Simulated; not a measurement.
# NdZn3, a composed functional: a self-consistent calculation at fixed positions

Program: an electronic-structure code (development build), plane waves with its own PAW datasets. The cell is a known structure type with other elements put in, at an estimated volume. It was generated, and needn't be a real material.

## Input

Lengths are in Å, energies in eV and positions fractional. Keys for the starting density, mixing and convergence are left out.

```yaml
crystal:
  lattice:
    - [4.270133, 0.0, 0.0]
    - [0.0, 4.270133, 0.0]
    - [0.0, 0.0, 4.270133]
  atoms:
    - { symbol: Nd, position: [0.0, 0.0, 0.0] }
    - { symbol: Zn, position: [0.0, 0.5, 0.5] }
    - { symbol: Zn, position: [0.5, 0.0, 0.5] }
    - { symbol: Zn, position: [0.5, 0.5, 0.0] }
kpoints:
  mp_grid: { grid: [3, 3, 3], shift: [0, 0, 0] }
magnetization:
  spin_polarized: false
scf:
  occupations: { method: fermi_dirac }
hamiltonian:
  pseudopotentials: { kind: paw }
  xc:
    exchange: pbe
    correlation: pbe
    exx: [{ coeff: 0.194, omega: 0.405 }, { coeff: 0.102 }]
basis:
  ecutwfc: 420
```

## Result

The hybrid ran on the mesh above. Its free energy and density were then corrected to a 4×4×4 mesh, by adding the change that a PBE run showed between the two meshes.

- Free energy: -17286.4834 eV per cell, -4321.6209 eV per atom (its zero depends on the PAW datasets)
- Valence electrons: 50
- Spin: not polarised

Electrons near each atom are the smooth valence density's integral over a sphere (radii in Å: Nd 1.40, Zn 1.40). The spheres may overlap, only waves up to 11 Å⁻¹ are summed, and the values aren't ionic charges.

| Atom | Electrons |
|---|---|
| Nd 1 | 11.50 |
| Zn 2 | 11.12 |
| Zn 3 | 11.12 |
| Zn 4 | 11.12 |

Long-wave Fourier components of the smooth valence density, as its integral over the cell times exp(-iG·r), in electrons:

| h k l | d, Å | Re | Im |
|---|---|---|---|
| 0 0 1 | 4.270 | -0.62 | 0.00 |
| 0 1 0 | 4.270 | -0.62 | 0.00 |
| 1 0 0 | 4.270 | -0.62 | 0.00 |
| 0 1 1 | 3.019 | -1.99 | 0.00 |
| 0 1 -1 | 3.019 | -1.97 | 0.00 |
| 1 0 1 | 3.019 | -1.99 | 0.00 |
| 1 0 -1 | 3.019 | -1.97 | 0.00 |
| 1 1 0 | 3.019 | -1.97 | 0.00 |
| 1 -1 0 | 3.019 | -1.99 | 0.00 |
| 1 1 1 | 2.465 | 27.2 | 0.00 |
| 1 1 -1 | 2.465 | 27.2 | 0.00 |
| 1 -1 1 | 2.465 | 27.2 | 0.00 |
| 1 -1 -1 | 2.465 | 27.2 | 0.00 |
| 0 0 2 | 2.135 | 23.9 | 0.00 |

This state isn't known to be the ground state.
